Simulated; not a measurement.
# Rh4O8Mg2, a composed functional: a self-consistent calculation at fixed positions

Program: an electronic-structure code (development build), plane waves with its own PAW datasets. The cell is strained, with displaced atoms. It was generated, and needn't be a real material.

## Input

Lengths are in Å, energies in eV and positions fractional. Keys for the starting density, mixing and convergence are left out.

```yaml
crystal:
  lattice:
    - [0.000414, 4.313496, 4.313169]
    - [4.312994, 0.00021, 4.313373]
    - [4.312784, 4.31349, 0.00042]
  atoms:
    - { symbol: Rh, position: [0.629475, 0.63551, 0.621349] }
    - { symbol: Rh, position: [0.132492, 0.627033, 0.603795] }
    - { symbol: Rh, position: [0.628409, 0.627024, 0.121989] }
    - { symbol: Rh, position: [0.638963, 0.126445, 0.62034] }
    - { symbol: O, position: [0.370917, 0.391285, 0.380941] }
    - { symbol: O, position: [0.375506, 0.864248, 0.901988] }
    - { symbol: O, position: [0.399305, 0.386269, 0.843449] }
    - { symbol: O, position: [0.864732, 0.381068, 0.883929] }
    - { symbol: O, position: [0.865261, 0.390904, 0.37018] }
    - { symbol: O, position: [0.879849, 0.874133, 0.860627] }
    - { symbol: O, position: [0.359513, 0.870579, 0.370797] }
    - { symbol: O, position: [0.874317, 0.847923, 0.391587] }
    - { symbol: Mg, position: [0.990302, 0.0136, 0.988717] }
    - { symbol: Mg, position: [0.264343, 0.241488, 0.258179] }
kpoints:
  mp_grid: { grid: [4, 4, 4], shift: [0.0, 0.0, 0.0] }
magnetization:
  spin_polarized: false
scf:
  occupations: { method: fermi_dirac, width: 0.0373 }
  lower_state_search: "off"
hamiltonian:
  pseudopotentials: { kind: paw }
  xc: { exchange: { pbe: 0.65, b88: 0.35 }, correlation: lyp }
basis:
  ecutwfc: 420
```

## Result

- Free energy: -34021.8382 eV per cell, -2430.1313 eV per atom (its zero depends on the PAW datasets)
- Energy extrapolated to zero smearing: -34021.8382 eV per cell
- Valence electrons: 136
- k-points at the start of the run: 36
- Spin: not polarised

Electrons near each atom are the smooth valence density's integral over a sphere (radii in Å: Rh 1.40, O 0.95, Mg 1.40). The spheres may overlap, only waves up to 11 Å⁻¹ are summed, and the values aren't ionic charges.

| Atom | Electrons |
|---|---|
| Rh 1 | 16.37 |
| Rh 2 | 16.47 |
| Rh 3 | 16.40 |
| Rh 4 | 16.24 |
| O 5 | 5.72 |
| O 6 | 5.65 |
| O 7 | 5.66 |
| O 8 | 5.69 |
| O 9 | 5.65 |
| O 10 | 5.68 |
| O 11 | 5.69 |
| O 12 | 5.71 |
| Mg 13 | 10.19 |
| Mg 14 | 9.96 |

Long-wave Fourier components of the smooth valence density, as its integral over the cell times exp(-iG·r), in electrons:

| h k l | d, Å | Re | Im |
|---|---|---|---|
| 1 1 1 | 4.981 | -11.4 | -13.0 |
| 0 1 0 | 4.980 | -12.4 | 13.7 |
| 1 0 0 | 4.980 | -11.7 | 13.3 |
| 0 0 1 | 4.980 | -14.0 | 10.7 |
| 1 0 1 | 4.313 | -3.58 | 2.20 |
| 1 1 0 | 4.313 | 2.11 | -0.10 |
| 0 1 1 | 4.313 | 2.60 | -0.04 |
| 2 1 1 | 3.050 | 13.9 | -0.47 |
| 1 2 1 | 3.050 | 14.3 | 2.26 |
| 1 1 2 | 3.050 | 13.9 | 0.77 |
| 0 1 -1 | 3.050 | 14.2 | -2.46 |
| 1 -1 0 | 3.050 | 14.2 | -0.35 |
| 1 0 -1 | 3.049 | 14.7 | 0.98 |
| 2 1 2 | 2.601 | 20.1 | -17.5 |

This state isn't known to be the ground state.
